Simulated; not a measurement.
# MgCl2O2H4, PBE: a self-consistent calculation at fixed positions

Program: an electronic-structure code (development build), plane waves with its own PAW datasets. The cell is disordered. It was generated, and needn't be a real material.

## Input

Lengths are in Å, energies in eV and positions fractional. Keys for the starting density, mixing and convergence are left out.

```yaml
crystal:
  lattice:
    - [4.008769, -0.860002, 0.261149]
    - [0.531707, 5.800548, -0.342061]
    - [0.133379, -0.421208, 5.042979]
  atoms:
    - { symbol: Mg, position: [0.309923, 0.02248, 0.308318] }
    - { symbol: Cl, position: [0.726497, 0.699348, 0.521841] }
    - { symbol: Cl, position: [0.80166, 0.124294, 0.823097] }
    - { symbol: O, position: [0.937969, 0.705998, 0.960759] }
    - { symbol: O, position: [0.996976, 0.419354, 0.181617] }
    - { symbol: H, position: [0.335872, 0.449075, 0.405043] }
    - { symbol: H, position: [0.351423, 0.375926, 0.708764] }
    - { symbol: H, position: [0.274597, 0.970222, 0.804795] }
    - { symbol: H, position: [0.992725, 0.453016, 0.673758] }
kpoints:
  mp_grid: { grid: [5, 3, 4], shift: [0.5, 0.5, 0.5] }
magnetization:
  spin_polarized: false
scf:
  occupations: { method: fermi_dirac }
  lower_state_search: "off"
hamiltonian:
  pseudopotentials: { kind: paw }
  xc: pbe
basis:
  ecutwfc: 420
```

## Result

- Free energy: -5268.4003 eV per cell, -585.3778 eV per atom (its zero depends on the PAW datasets)
- Energy extrapolated to zero smearing: -5268.3091 eV per cell
- Valence electrons: 40
- k-points at the start of the run: 30
- Spin: not polarised

Electrons near each atom are the smooth valence density's integral over a sphere (radii in Å: Mg 1.40, Cl 1.28, O 0.95, H 0.66). The spheres may overlap, only waves up to 11 Å⁻¹ are summed, and the values aren't ionic charges.

| Atom | Electrons |
|---|---|
| Mg 1 | 8.40 |
| Cl 2 | 6.05 |
| Cl 3 | 6.04 |
| O 4 | 5.23 |
| O 5 | 5.24 |
| H 6 | 0.43 |
| H 7 | 0.46 |
| H 8 | 0.44 |
| H 9 | 0.39 |

Long-wave Fourier components of the smooth valence density, as its integral over the cell times exp(-iG·r), in electrons:

| h k l | d, Å | Re | Im |
|---|---|---|---|
| 0 1 0 | 5.744 | 2.94 | 1.97 |
| 0 0 1 | 4.993 | 0.67 | -3.88 |
| 1 0 0 | 4.060 | 7.49 | 2.06 |
| 0 1 -1 | 4.031 | -0.13 | -0.68 |
| 0 1 1 | 3.551 | -3.61 | -1.76 |
| 1 -1 0 | 3.502 | -2.71 | -6.53 |
| 1 0 1 | 3.300 | -1.45 | 2.84 |
| 1 1 0 | 3.156 | -10.6 | -4.45 |
| 1 -1 1 | 3.104 | -10.9 | 4.38 |
| 1 0 -1 | 3.018 | 16.7 | 1.87 |
| 0 2 0 | 2.872 | 3.88 | -4.22 |
| 1 -1 -1 | 2.677 | 1.04 | -3.31 |
| 1 1 1 | 2.669 | -7.33 | 12.5 |
| 1 1 -1 | 2.667 | 9.81 | -1.56 |

This state isn't known to be the ground state.
